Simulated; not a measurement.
# CH4, PBE: a self-consistent calculation at fixed positions

Program: an electronic-structure code (development build), plane waves with its own PAW datasets. The system is an isolated atom, molecule or cluster in a periodic box.

## Input

Lengths are in Å, energies in eV and positions fractional. Keys for the starting density, mixing and convergence are left out.

```yaml
crystal:
  lattice:
    - [11.444476, 0.0, 0.0]
    - [0.0, 11.305149, 0.0]
    - [0.0, 0.0, 11.336956]
  atoms:
    - { symbol: C, position: [0.487928696, 0.514041507, 0.485566351] }
    - { symbol: H, position: [0.498807345, 0.563627698, 0.566052531] }
    - { symbol: H, position: [0.42987057, 0.564831587, 0.438220372] }
    - { symbol: H, position: [0.57012943, 0.513376716, 0.433947469] }
    - { symbol: H, position: [0.460243106, 0.435168413, 0.511412736] }
kpoints:
  mp_grid: { grid: [1, 1, 1], shift: [0.0, 0.0, 0.0] }
magnetization:
  spin_polarized: false
scf:
  occupations: { method: fermi_dirac, width: 0.0748 }
  lower_state_search: "off"
hamiltonian:
  pseudopotentials: { kind: paw }
  xc: pbe
basis:
  ecutwfc: 420
```

## Result

- Free energy: -315.3293 eV per cell, -63.0659 eV per atom (its zero depends on the PAW datasets)
- Energy extrapolated to zero smearing: -315.3293 eV per cell
- Valence electrons: 8
- k-points at the start of the run: 1
- Spin: not polarised

Electrons near each atom are the smooth valence density's integral over a sphere (radii in Å: C 1.06, H 0.66). The spheres may overlap, only waves up to 11 Å⁻¹ are summed, and the values aren't ionic charges.

| Atom | Electrons |
|---|---|
| C 1 | 4.78 |
| H 2 | 0.89 |
| H 3 | 0.95 |
| H 4 | 0.85 |
| H 5 | 1.00 |

Long-wave Fourier components of the smooth valence density, as its integral over the cell times exp(-iG·r), in electrons:

| h k l | d, Å | Re | Im |
|---|---|---|---|
| 1 0 0 | 11.444 | -7.51 | -0.53 |
| 0 0 1 | 11.337 | -7.48 | -0.65 |
| 0 1 0 | 11.305 | -7.49 | 0.79 |
| 1 0 1 | 8.054 | 7.03 | 1.08 |
| 1 0 -1 | 8.054 | 7.05 | -0.05 |
| 1 1 0 | 8.043 | 7.10 | -0.27 |
| 1 -1 0 | 8.043 | 6.98 | 1.21 |
| 0 1 1 | 8.005 | 7.08 | -0.08 |
| 0 1 -1 | 8.005 | 6.94 | -1.34 |
| 1 1 1 | 6.560 | -6.71 | -0.40 |
| 1 1 -1 | 6.560 | -6.59 | 0.80 |
| 1 -1 1 | 6.560 | -6.50 | -1.62 |
| 1 -1 -1 | 6.560 | -6.61 | -0.61 |
| 2 0 0 | 5.722 | 6.24 | 0.95 |

This state isn't known to be the ground state.
